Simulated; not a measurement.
# ErB6, a composed functional: a self-consistent calculation at fixed positions

Program: an electronic-structure code (development build), plane waves with its own PAW datasets. The cell matches entry 5910118 of the Crystallography Open Database, at 1.019 times its volume per atom.

## Input

Lengths are in Å, energies in eV and positions fractional. Keys for the starting density, mixing and convergence are left out.

```yaml
crystal:
  lattice:
    - [4.128213, 0.0, 0.0]
    - [0.0, 4.128213, 0.0]
    - [0.0, 0.0, 4.128213]
  atoms:
    - { symbol: Er, position: [0.0, 0.0, 0.0] }
    - { symbol: B, position: [0.5, 0.5, 0.207] }
    - { symbol: B, position: [0.5, 0.5, 0.793] }
    - { symbol: B, position: [0.207, 0.5, 0.5] }
    - { symbol: B, position: [0.793, 0.5, 0.5] }
    - { symbol: B, position: [0.5, 0.207, 0.5] }
    - { symbol: B, position: [0.5, 0.793, 0.5] }
kpoints:
  mp_grid: { grid: [4, 4, 4], shift: [0.5, 0.5, 0.5] }
magnetization:
  spin_polarized: false
scf:
  occupations: { method: fermi_dirac }
  lower_state_search: "off"
hamiltonian:
  pseudopotentials: { kind: paw }
  xc: { exchange: rpbe, correlation: pbe }
basis:
  ecutwfc: 420
```

## Result

- Free energy: -13042.8085 eV per cell, -1863.2584 eV per atom (its zero depends on the PAW datasets)
- Energy extrapolated to zero smearing: -13042.5314 eV per cell
- Valence electrons: 40
- k-points at the start of the run: 4
- Spin: not polarised

Electrons near each atom are the smooth valence density's integral over a sphere (radii in Å: Er 1.40, B 1.15). The spheres may overlap, only waves up to 11 Å⁻¹ are summed, and the values aren't ionic charges.

| Atom | Electrons |
|---|---|
| Er 1 | 19.89 |
| B 2 | 3.68 |
| B 3 | 3.68 |
| B 4 | 3.68 |
| B 5 | 3.68 |
| B 6 | 3.68 |
| B 7 | 3.68 |

Long-wave Fourier components of the smooth valence density, as its integral over the cell times exp(-iG·r), in electrons:

| h k l | d, Å | Re | Im |
|---|---|---|---|
| 0 0 1 | 4.128 | 10.1 | 0.00 |
| 0 1 0 | 4.128 | 10.1 | 0.00 |
| 1 0 0 | 4.128 | 10.1 | 0.00 |
| 0 1 1 | 2.919 | 15.6 | 0.00 |
| 0 1 -1 | 2.919 | 15.6 | 0.00 |
| 1 0 1 | 2.919 | 15.6 | 0.00 |
| 1 0 -1 | 2.919 | 15.6 | 0.00 |
| 1 1 0 | 2.919 | 15.6 | 0.00 |
| 1 -1 0 | 2.919 | 15.6 | 0.00 |
| 1 1 1 | 2.383 | 13.9 | 0.00 |
| 1 1 -1 | 2.383 | 13.9 | 0.00 |
| 1 -1 1 | 2.383 | 13.9 | 0.00 |
| 1 -1 -1 | 2.383 | 13.9 | 0.00 |
| 0 0 2 | 2.064 | 12.1 | 0.00 |

This state isn't known to be the ground state.
